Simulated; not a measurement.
# Ba8F15, PBE: a self-consistent calculation at fixed positions

Program: an electronic-structure code (development build), plane waves with its own PAW datasets. The cell is a crystal's, with a point defect. It was generated, and needn't be a real material.

## Input

Lengths are in Å, energies in eV and positions fractional. Keys for the starting density, mixing and convergence are left out.

```yaml
crystal:
  lattice:
    - [0.0, 6.19474097, 6.19474097]
    - [6.19474097, 0.0, 6.19474097]
    - [6.19474097, 6.19474097, 0.0]
  atoms:
    - { symbol: Ba, position: [0.005306207, 0.005306207, 0.005306207], spin: 0.25 }
    - { symbol: Ba, position: [0.005306207, 0.005306207, 0.484081379], spin: 0.25 }
    - { symbol: Ba, position: [0.005306207, 0.484081379, 0.005306207], spin: 0.25 }
    - { symbol: Ba, position: [0.0, 0.5, 0.5] }
    - { symbol: Ba, position: [0.484081379, 0.005306207, 0.005306207], spin: 0.25 }
    - { symbol: Ba, position: [0.5, 0.0, 0.5] }
    - { symbol: Ba, position: [0.5, 0.5, 0.0] }
    - { symbol: Ba, position: [0.5, 0.5, 0.5] }
    - { symbol: F, position: [0.125, 0.125, 0.125] }
    - { symbol: F, position: [0.125, 0.125, 0.625] }
    - { symbol: F, position: [0.125, 0.625, 0.125] }
    - { symbol: F, position: [0.125, 0.625, 0.625] }
    - { symbol: F, position: [0.625, 0.125, 0.125] }
    - { symbol: F, position: [0.625, 0.125, 0.625] }
    - { symbol: F, position: [0.625, 0.625, 0.125] }
    - { symbol: F, position: [0.625, 0.625, 0.625] }
    - { symbol: F, position: [0.375, 0.375, 0.375] }
    - { symbol: F, position: [0.375, 0.375, 0.875] }
    - { symbol: F, position: [0.375, 0.875, 0.375] }
    - { symbol: F, position: [0.375, 0.875, 0.875] }
    - { symbol: F, position: [0.875, 0.375, 0.375] }
    - { symbol: F, position: [0.875, 0.375, 0.875] }
    - { symbol: F, position: [0.875, 0.875, 0.375] }
kpoints:
  mp_grid: { grid: [3, 3, 3], shift: [0.0, 0.0, 0.0] }
magnetization:
  spin_polarized: true
scf:
  occupations: { method: fermi_dirac }
hamiltonian:
  pseudopotentials: { kind: paw }
  xc: pbe
basis:
  ecutwfc: 420
```

## Result

- Free energy: -59767.0338 eV per cell, -2598.5667 eV per atom (its zero depends on the PAW datasets)
- Energy extrapolated to zero smearing: -59767.0246 eV per cell
- Valence electrons: 185
- k-points at the start of the run: 4
- Spin: collinear
- Total spin moment of the cell: about 1.0 μB

Electrons near each atom are the smooth valence density's integral over a sphere (radii in Å: Ba 1.40, F 0.96). The spheres may overlap, only waves up to 11 Å⁻¹ are summed, and the values aren't ionic charges. The spin moments are the program's own, from other spheres that don't overlap.

| Atom | Electrons | Spin moment, μB |
|---|---|---|
| Ba 1 | 7.37 | 0.02 |
| Ba 2 | 7.37 | 0.02 |
| Ba 3 | 7.37 | 0.02 |
| Ba 4 | 7.37 | 0.00 |
| Ba 5 | 7.37 | 0.02 |
| Ba 6 | 7.37 | 0.00 |
| Ba 7 | 7.37 | 0.00 |
| Ba 8 | 7.37 | 0.00 |
| F 9 | 6.73 | 0.01 |
| F 10 | 6.70 | 0.01 |
| F 11 | 6.70 | 0.01 |
| F 12 | 6.70 | 0.01 |
| F 13 | 6.70 | 0.01 |
| F 14 | 6.70 | 0.01 |
| F 15 | 6.70 | 0.01 |
| F 16 | 6.70 | 0.00 |
| F 17 | 6.70 | 0.00 |
| F 18 | 6.71 | 0.00 |
| F 19 | 6.71 | 0.00 |
| F 20 | 6.71 | 0.00 |
| F 21 | 6.71 | 0.00 |
| F 22 | 6.71 | 0.00 |
| F 23 | 6.71 | 0.00 |

Long-wave Fourier components of the smooth valence density, as its integral over the cell times exp(-iG·r), in electrons:

| h k l | d, Å | Re | Im |
|---|---|---|---|
| 0 0 1 | 7.153 | -4.74 | -6.26 |
| 0 1 0 | 7.153 | -4.74 | -6.26 |
| 1 0 0 | 7.153 | -4.74 | -6.26 |
| 1 1 1 | 7.153 | 4.74 | -6.26 |
| 0 1 1 | 6.195 | 0.00 | -8.51 |
| 1 0 1 | 6.195 | 0.00 | -8.51 |
| 1 1 0 | 6.195 | 0.00 | -8.51 |
| 0 1 -1 | 4.380 | -6.17 | 0.00 |
| 1 0 -1 | 4.380 | -6.17 | 0.00 |
| 1 1 2 | 4.380 | 6.17 | 0.00 |
| 1 2 1 | 4.380 | 6.17 | 0.00 |
| 1 -1 0 | 4.380 | -6.17 | 0.00 |
| 2 1 1 | 4.380 | 6.17 | 0.00 |
| 0 1 2 | 3.736 | 4.12 | -4.58 |

This state isn't known to be the ground state.
